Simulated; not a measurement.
# SeNd, PBE: a self-consistent calculation at fixed positions

Program: an electronic-structure code (development build), plane waves with its own PAW datasets. The cell is a known structure type with other elements put in, then strained and with its atoms displaced. It was generated, and needn't be a real material.

## Input

Lengths are in Å, energies in eV and positions fractional. Keys for the starting density, mixing and convergence are left out.

```yaml
crystal:
  lattice:
    - [-0.020273, 2.75277, 2.805566]
    - [2.717019, -0.015756, 2.801049]
    - [2.763818, 2.795051, -0.062555]
  atoms:
    - { symbol: Se, position: [0.537304, 0.531925, 0.449747] }
    - { symbol: Nd, position: [0.994366, 0.950807, 0.078846] }
kpoints:
  mp_grid: { grid: [6, 6, 6], shift: [0.5, 0.0, 0.5] }
magnetization:
  spin_polarized: false
scf:
  occupations: { method: fermi_dirac }
  lower_state_search: "off"
hamiltonian:
  pseudopotentials: { kind: paw }
  xc: pbe
basis:
  ecutwfc: 420
```

## Result

- Free energy: -12801.0540 eV per cell, -6400.5270 eV per atom (its zero depends on the PAW datasets)
- Energy extrapolated to zero smearing: -12800.8073 eV per cell
- Valence electrons: 30
- k-points at the start of the run: 108
- Spin: not polarised

Electrons near each atom are the smooth valence density's integral over a sphere (radii in Å: Se 1.40, Nd 1.40). The spheres may overlap, only waves up to 11 Å⁻¹ are summed, and the values aren't ionic charges.

| Atom | Electrons |
|---|---|
| Se 1 | 15.49 |
| Nd 2 | 11.89 |

Long-wave Fourier components of the smooth valence density, as the integral over the cell of the density times exp(-iG·r), in electrons:

| h k l | d, Å | Re | Im |
|---|---|---|---|
| 0 0 1 | 3.278 | -4.53 | -7.11 |
| 1 0 0 | 3.213 | -3.95 | 2.92 |
| 0 1 0 | 3.205 | -4.37 | 4.47 |
| 1 1 1 | 3.182 | -4.28 | 0.28 |
| 1 1 0 | 2.833 | 15.2 | -2.37 |
| 1 0 1 | 2.781 | 15.6 | -1.78 |
| 0 1 1 | 2.750 | 15.9 | 0.10 |
| 0 1 -1 | 2.006 | 8.98 | -1.60 |
| 1 0 -1 | 1.997 | 9.32 | -2.50 |
| 2 1 1 | 1.965 | 10.1 | -2.98 |
| 1 1 2 | 1.964 | 9.90 | -0.29 |
| 1 2 1 | 1.950 | 10.1 | -1.93 |
| 1 -1 0 | 1.946 | 10.4 | -1.04 |
| 1 1 -1 | 1.724 | -3.48 | 6.02 |

This state isn't known to be the ground state. Spin polarisation was switched off, and a magnetic state may lie much lower.
